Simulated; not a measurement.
# Tm2Cs2Se6Cd2, PBE: a self-consistent calculation at fixed positions

Program: an electronic-structure code (development build), plane waves with its own PAW datasets. The cell is a known structure type with other elements put in, then strained and with its atoms displaced. It was generated, and needn't be a real material.

## Input

Lengths are in Å, energies in eV and positions fractional. Keys for the starting density, mixing and convergence are left out.

```yaml
crystal:
  lattice:
    - [4.206663, -0.165392, -0.062267]
    - [2.422207, -8.346834, 0.055798]
    - [0.164134, 0.118853, -11.0953]
  atoms:
    - { symbol: Tm, position: [0.987731, 0.993295, 0.999623] }
    - { symbol: Tm, position: [0.010477, 0.000846, 0.497007] }
    - { symbol: Cs, position: [0.785707, 0.523116, 0.741764] }
    - { symbol: Cs, position: [0.183982, 0.495935, 0.231316] }
    - { symbol: Se, position: [0.374408, 0.247404, 0.957373] }
    - { symbol: Se, position: [0.613309, 0.759606, 0.429238] }
    - { symbol: Se, position: [0.685659, 0.757034, 0.037194] }
    - { symbol: Se, position: [0.344044, 0.243475, 0.551291] }
    - { symbol: Se, position: [0.083944, 0.920706, 0.756971] }
    - { symbol: Se, position: [0.965189, 0.094202, 0.24782] }
    - { symbol: Cd, position: [0.470658, 0.074559, 0.765804] }
    - { symbol: Cd, position: [0.542207, 0.933177, 0.247036] }
kpoints:
  mp_grid: { grid: [5, 3, 2], shift: [0.0, 0.0, 0.0] }
magnetization:
  spin_polarized: false
scf:
  occupations: { method: gaussian, width: 0.0137 }
  lower_state_search: "off"
hamiltonian:
  pseudopotentials: { kind: paw }
  xc: pbe
basis:
  ecutwfc: 420
```

## Result

- Free energy: -86500.6334 eV per cell, -7208.3861 eV per atom (its zero depends on the PAW datasets)
- Energy extrapolated to zero smearing: -86500.6282 eV per cell
- Valence electrons: 200
- k-points at the start of the run: 16
- Spin: not polarised

Electrons near each atom are the smooth valence density's integral over a sphere (radii in Å: Tm 1.40, Cs 1.40, Se 1.40, Cd 1.40). The spheres may overlap, only waves up to 11 Å⁻¹ are summed, and the values aren't ionic charges.

| Atom | Electrons |
|---|---|
| Tm 1 | 20.84 |
| Tm 2 | 20.77 |
| Cs 3 | 6.67 |
| Cs 4 | 6.69 |
| Se 5 | 15.01 |
| Se 6 | 15.05 |
| Se 7 | 15.02 |
| Se 8 | 14.96 |
| Se 9 | 15.25 |
| Se 10 | 15.21 |
| Cd 11 | 18.96 |
| Cd 12 | 18.98 |

Long-wave Fourier components of the smooth valence density, as its integral over the cell times exp(-iG·r), in electrons:

| h k l | d, Å | Re | Im |
|---|---|---|---|
| 0 0 1 | 11.089 | 5.04 | -1.69 |
| 0 1 0 | 8.244 | 90.1 | -0.40 |
| 0 1 -1 | 6.690 | -15.9 | 1.58 |
| 0 1 1 | 6.544 | 19.1 | 0.91 |
| 0 0 2 | 5.545 | 10.2 | 5.78 |
| 0 1 -2 | 4.651 | 2.28 | -5.99 |
| 0 1 2 | 4.553 | -7.06 | 5.68 |
| 1 1 0 | 4.144 | -15.0 | -0.45 |
| 0 2 0 | 4.122 | 26.1 | -0.65 |
| 1 0 0 | 3.992 | 1.02 | -1.52 |
| 1 1 1 | 3.914 | -15.4 | 12.5 |
| 0 2 -1 | 3.893 | -3.99 | -0.02 |
| 1 1 -1 | 3.851 | 8.65 | 8.34 |
| 0 2 1 | 3.835 | 5.08 | 2.73 |

This state isn't known to be the ground state.
